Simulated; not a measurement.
# Br6C2H2, r2SCAN: a self-consistent calculation at fixed positions

Program: an electronic-structure code (development build), plane waves with its own PAW datasets. The cell matches entry 1504397 of the Crystallography Open Database, at 1.046 times its volume per atom.

## Input

Lengths are in Å, energies in eV and positions fractional. Keys for the starting density, mixing and convergence are left out.

```yaml
crystal:
  lattice:
    - [6.407903, 0.0, 0.0]
    - [-3.203951, 5.549411, 0.0]
    - [0.0, 0.0, 7.259765]
  atoms:
    - { symbol: Br, position: [0.69166, 0.63432, 0.0] }
    - { symbol: Br, position: [0.05734, 0.69166, 0.5] }
    - { symbol: Br, position: [0.36568, 0.05734, 0.0] }
    - { symbol: Br, position: [0.30834, 0.36568, 0.5] }
    - { symbol: Br, position: [0.94266, 0.30834, 0.0] }
    - { symbol: Br, position: [0.63432, 0.94266, 0.5] }
    - { symbol: C, position: [0.6667, 0.3333, 0.08] }
    - { symbol: C, position: [0.3334, 0.6667, 0.58] }
    - { symbol: H, position: [0.6667, 0.3333, 0.231] }
    - { symbol: H, position: [0.3334, 0.6667, 0.731] }
kpoints:
  mp_grid: { grid: [3, 3, 3], shift: [0.0, 0.0, 0.5] }
magnetization:
  spin_polarized: false
scf:
  occupations: { method: methfessel_paxton, width: 0.1655 }
  lower_state_search: "off"
hamiltonian:
  pseudopotentials: { kind: paw }
  xc: r2scan
basis:
  ecutwfc: 500
```

## Result

- Free energy: -17292.0255 eV per cell, -1729.2026 eV per atom (its zero depends on the PAW datasets)
- Energy extrapolated to zero smearing: -17292.0255 eV per cell
- Valence electrons: 52
- k-points at the start of the run: 14
- Spin: not polarised

Electrons near each atom are the smooth valence density's integral over a sphere (radii in Å: Br 1.40, C 1.06, H 0.66). The spheres may overlap, only waves up to 11 Å⁻¹ are summed, and the values aren't ionic charges.

| Atom | Electrons |
|---|---|
| Br 1 | 6.17 |
| Br 2 | 6.17 |
| Br 3 | 6.17 |
| Br 4 | 6.17 |
| Br 5 | 6.17 |
| Br 6 | 6.17 |
| C 7 | 4.01 |
| C 8 | 4.01 |
| H 9 | 0.87 |
| H 10 | 0.87 |

Long-wave Fourier components of the smooth valence density, as its integral over the cell times exp(-iG·r), in electrons:

| h k l | d, Å | Re | Im |
|---|---|---|---|
| 0 1 0 | 5.549 | -5.04 | 0.00 |
| 1 0 0 | 5.549 | -5.04 | 0.00 |
| 1 -1 0 | 5.549 | -5.04 | 0.00 |
| 0 1 1 | 4.409 | -3.67 | -9.56 |
| 0 1 -1 | 4.409 | 3.67 | -9.56 |
| 1 0 1 | 4.409 | 3.67 | 9.56 |
| 1 0 -1 | 4.409 | -3.67 | 9.56 |
| 1 -1 1 | 4.409 | -3.67 | -9.56 |
| 1 -1 -1 | 4.409 | 3.67 | -9.56 |
| 0 0 2 | 3.630 | 23.6 | -5.04 |
| 1 1 0 | 3.204 | -2.66 | 0.00 |
| 1 -2 0 | 3.204 | -2.66 | 0.00 |
| 2 -1 0 | 3.204 | -2.66 | 0.00 |
| 0 1 2 | 3.038 | -1.10 | 1.96 |

This state isn't known to be the ground state.
